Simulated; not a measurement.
# Li2Al2Sr3, a composed functional: a self-consistent calculation at fixed positions

Program: an electronic-structure code (development build), plane waves with its own PAW datasets. The cell is a known structure type with other elements put in, then strained and with its atoms displaced. It was generated, and needn't be a real material.

## Input

Lengths are in Å, energies in eV and positions fractional. Keys for the starting density, mixing and convergence are left out.

```yaml
crystal:
  lattice:
    - [-0.039991, -0.018733, 4.604663]
    - [4.138388, -0.016257, -0.036117]
    - [2.053153, 9.172685, -2.357892]
  atoms:
    - { symbol: Li, position: [0.303809, 0.664618, 0.690021] }
    - { symbol: Li, position: [0.650931, 0.366315, 0.281925] }
    - { symbol: Al, position: [0.398777, 0.092154, 0.873355] }
    - { symbol: Al, position: [0.572784, 0.916856, 0.131758] }
    - { symbol: Sr, position: [0.992311, 0.57031, 0.985902] }
    - { symbol: Sr, position: [0.273237, 0.801715, 0.370723] }
    - { symbol: Sr, position: [0.827378, 0.209571, 0.641341] }
kpoints:
  mp_grid: { grid: [3, 3, 1], shift: [0, 0, 0] }
magnetization:
  spin_polarized: false
scf:
  occupations: { method: fermi_dirac }
hamiltonian:
  pseudopotentials: { kind: paw }
  xc:
    exchange: pbe
    correlation: pbe
    exx: [{ coeff: 0.162, omega: 0.421 }, { coeff: 0.116 }]
basis:
  ecutwfc: 420
```

## Result

The hybrid ran on the mesh above. Its free energy and density were then corrected to a 4×5×2 mesh, by adding the change that a PBE run showed between the two meshes.

- Free energy: -12120.2520 eV per cell, -1731.4646 eV per atom (its zero depends on the PAW datasets)
- Valence electrons: 42
- k-points at the start of the run: 5
- Spin: not polarised

Electrons near each atom are the smooth valence density's integral over a sphere (radii in Å: Li 1.40, Al 1.40, Sr 1.40). The spheres may overlap, only waves up to 11 Å⁻¹ are summed, and the values aren't ionic charges.

| Atom | Electrons |
|---|---|
| Li 1 | 2.83 |
| Li 2 | 2.89 |
| Al 3 | 2.18 |
| Al 4 | 2.18 |
| Sr 5 | 8.10 |
| Sr 6 | 8.10 |
| Sr 7 | 8.11 |

Long-wave Fourier components of the smooth valence density, as its integral over the cell times exp(-iG·r), in electrons:

| h k l | d, Å | Re | Im |
|---|---|---|---|
| 0 0 1 | 9.171 | -0.85 | 1.05 |
| 0 0 2 | 4.585 | 0.90 | 0.66 |
| 1 0 -1 | 4.474 | 8.36 | -3.10 |
| 1 0 0 | 4.457 | 4.14 | -0.96 |
| 0 1 0 | 4.043 | -2.37 | 2.70 |
| 0 1 1 | 4.029 | 0.64 | 1.56 |
| 1 0 -2 | 3.692 | -2.57 | 1.67 |
| 1 0 1 | 3.663 | 0.21 | 4.98 |
| 0 1 -1 | 3.439 | -10.4 | 1.98 |
| 0 1 2 | 3.414 | -11.1 | 2.81 |
| 1 -1 -1 | 3.105 | 6.65 | -3.54 |
| 0 0 3 | 3.057 | 14.3 | 1.16 |
| 1 1 0 | 3.051 | 6.95 | -1.36 |
| 1 -1 0 | 2.941 | -13.5 | -0.28 |

This state isn't known to be the ground state.
